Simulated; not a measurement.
# Li2Mn2O8, PBE: a self-consistent calculation at fixed positions

Program: an electronic-structure code (development build), plane waves with its own PAW datasets. The cell matches entry 1514003 of the Crystallography Open Database, at 1.040 times its volume per atom.

## Input

Lengths are in Å, energies in eV and positions fractional. Keys for the starting density, mixing and convergence are left out.

```yaml
crystal:
  lattice:
    - [2.79333323, 4.25408822, 0.0]
    - [2.79333323, -4.25408822, 0.0]
    - [0.0, 0.0, -6.4428904]
  atoms:
    - { symbol: Li, position: [0.0, 0.0, 0.0] }
    - { symbol: Li, position: [0.0, 0.0, 0.5] }
    - { symbol: Mn, position: [0.3601, 0.6399, 0.75] }
    - { symbol: Mn, position: [0.6399, 0.3601, 0.25] }
    - { symbol: O, position: [0.2496, 0.7504, 0.956] }
    - { symbol: O, position: [0.7504, 0.2496, 0.456] }
    - { symbol: O, position: [0.7504, 0.2496, 0.044] }
    - { symbol: O, position: [0.2496, 0.7504, 0.544] }
    - { symbol: O, position: [0.2281, 0.2843, 0.75] }
    - { symbol: O, position: [0.7719, 0.7157, 0.25] }
    - { symbol: O, position: [0.2843, 0.2281, 0.25] }
    - { symbol: O, position: [0.7157, 0.7719, 0.75] }
kpoints:
  mp_grid: { grid: [4, 4, 3], shift: [0.5, 0.5, 0.0] }
magnetization:
  spin_polarized: true
scf:
  occupations: { method: fermi_dirac }
hamiltonian:
  pseudopotentials: { kind: paw }
  xc: pbe
basis:
  ecutwfc: 420
```

## Result

- Free energy: -12744.6976 eV per cell, -1062.0581 eV per atom (its zero depends on the PAW datasets)
- Energy extrapolated to zero smearing: -12744.6972 eV per cell
- Valence electrons: 84
- k-points at the start of the run: 12
- Spin: collinear, with every site's spin moment under 0.01 μB

Electrons near each atom are the smooth valence density's integral over a sphere (radii in Å: Li 1.40, Mn 1.40, O 0.95). The spheres may overlap, only waves up to 11 Å⁻¹ are summed, and the values aren't ionic charges.

| Atom | Electrons |
|---|---|
| Li 1 | 2.94 |
| Li 2 | 2.94 |
| Mn 3 | 17.87 |
| Mn 4 | 17.87 |
| O 5 | 5.60 |
| O 6 | 5.60 |
| O 7 | 5.60 |
| O 8 | 5.60 |
| O 9 | 5.61 |
| O 10 | 5.61 |
| O 11 | 5.61 |
| O 12 | 5.61 |

Long-wave Fourier components of the smooth valence density, as its integral over the cell times exp(-iG·r), in electrons:

| h k l | d, Å | Re | Im |
|---|---|---|---|
| 0 1 0 | 4.670 | -12.0 | 0.00 |
| 1 0 0 | 4.670 | -12.0 | 0.00 |
| 1 -1 0 | 4.254 | -1.37 | 0.00 |
| 0 1 1 | 3.781 | -23.0 | 0.00 |
| 0 1 -1 | 3.781 | 23.0 | 0.00 |
| 1 0 1 | 3.781 | 23.0 | 0.00 |
| 1 0 -1 | 3.781 | -23.0 | 0.00 |
| 1 -1 1 | 3.550 | -28.4 | 0.00 |
| 1 -1 -1 | 3.550 | 28.4 | 0.00 |
| 0 0 2 | 3.221 | -20.1 | 0.00 |
| 1 1 0 | 2.793 | 22.8 | 0.00 |
| 0 1 2 | 2.652 | 16.1 | 0.00 |
| 0 1 -2 | 2.652 | 16.1 | 0.00 |
| 1 0 2 | 2.652 | 16.1 | 0.00 |

This state isn't known to be the ground state.
